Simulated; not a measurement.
# LaAlO3, a composed functional: a self-consistent calculation at fixed positions

Program: an electronic-structure code (development build), plane waves with its own PAW datasets. The cell is strained, with displaced atoms. It was generated, and needn't be a real material.

## Input

Lengths are in Å, energies in eV and positions fractional. Keys for the starting density, mixing and convergence are left out.

```yaml
crystal:
  lattice:
    - [3.818345, -0.091348, 0.059681]
    - [-0.091348, 3.665132, 0.084127]
    - [0.059681, 0.084127, 3.776231]
  atoms:
    - { symbol: La, position: [0.000108, 0.985161, 0.996939] }
    - { symbol: Al, position: [0.485404, 0.487656, 0.485854] }
    - { symbol: O, position: [0.988574, 0.501282, 0.524777] }
    - { symbol: O, position: [0.498908, 0.992906, 0.508379] }
    - { symbol: O, position: [0.487703, 0.499647, 0.005723] }
kpoints:
  mp_grid: { grid: [3, 3, 3], shift: [0, 0, 0] }
magnetization:
  spin_polarized: false
scf:
  occupations: { method: fermi_dirac, width: 0.0156 }
hamiltonian:
  pseudopotentials: { kind: paw }
  xc:
    exchange: pbe
    correlation: pbe
    exx: { coeff: 0.247, omega: 0.193 }
basis:
  ecutwfc: 420
```

## Result

The hybrid ran on the mesh above. Its free energy and density were then corrected to a 5×5×5 mesh, by adding the change that a PBE run showed between the two meshes.

- Free energy: -8503.2270 eV per cell, -1700.6454 eV per atom (its zero depends on the PAW datasets)
- Valence electrons: 32
- k-points at the start of the run: 14
- Spin: not polarised

Electrons near each atom are the smooth valence density's integral over a sphere (radii in Å: La 1.40, Al 1.40, O 0.95). The spheres may overlap, only waves up to 11 Å⁻¹ are summed, and the values aren't ionic charges.

| Atom | Electrons |
|---|---|
| La 1 | 8.15 |
| Al 2 | 4.33 |
| O 3 | 5.85 |
| O 4 | 5.88 |
| O 5 | 5.86 |

Long-wave Fourier components of the smooth valence density, as the integral over the cell of the density times exp(-iG·r), in electrons:

| h k l | d, Å | Re | Im |
|---|---|---|---|
| 1 0 0 | 3.813 | -0.54 | -0.17 |
| 0 0 1 | 3.772 | -0.49 | 0.90 |
| 0 1 0 | 3.659 | -0.63 | 0.69 |
| 1 0 1 | 2.727 | -0.64 | 0.12 |
| 1 -1 0 | 2.709 | -0.70 | -0.17 |
| 0 1 1 | 2.689 | -0.81 | -0.08 |
| 1 0 -1 | 2.638 | -0.67 | -1.25 |
| 1 1 0 | 2.577 | -0.93 | 0.18 |
| 0 1 -1 | 2.567 | -0.97 | 0.25 |
| 1 -1 -1 | 2.211 | 12.4 | 1.06 |
| 1 -1 1 | 2.189 | 12.4 | -0.60 |
| 1 1 1 | 2.184 | 12.3 | 0.02 |
| 1 1 -1 | 2.075 | 11.3 | 1.55 |
| 2 0 0 | 1.907 | 9.57 | 0.87 |

This state isn't known to be the ground state.
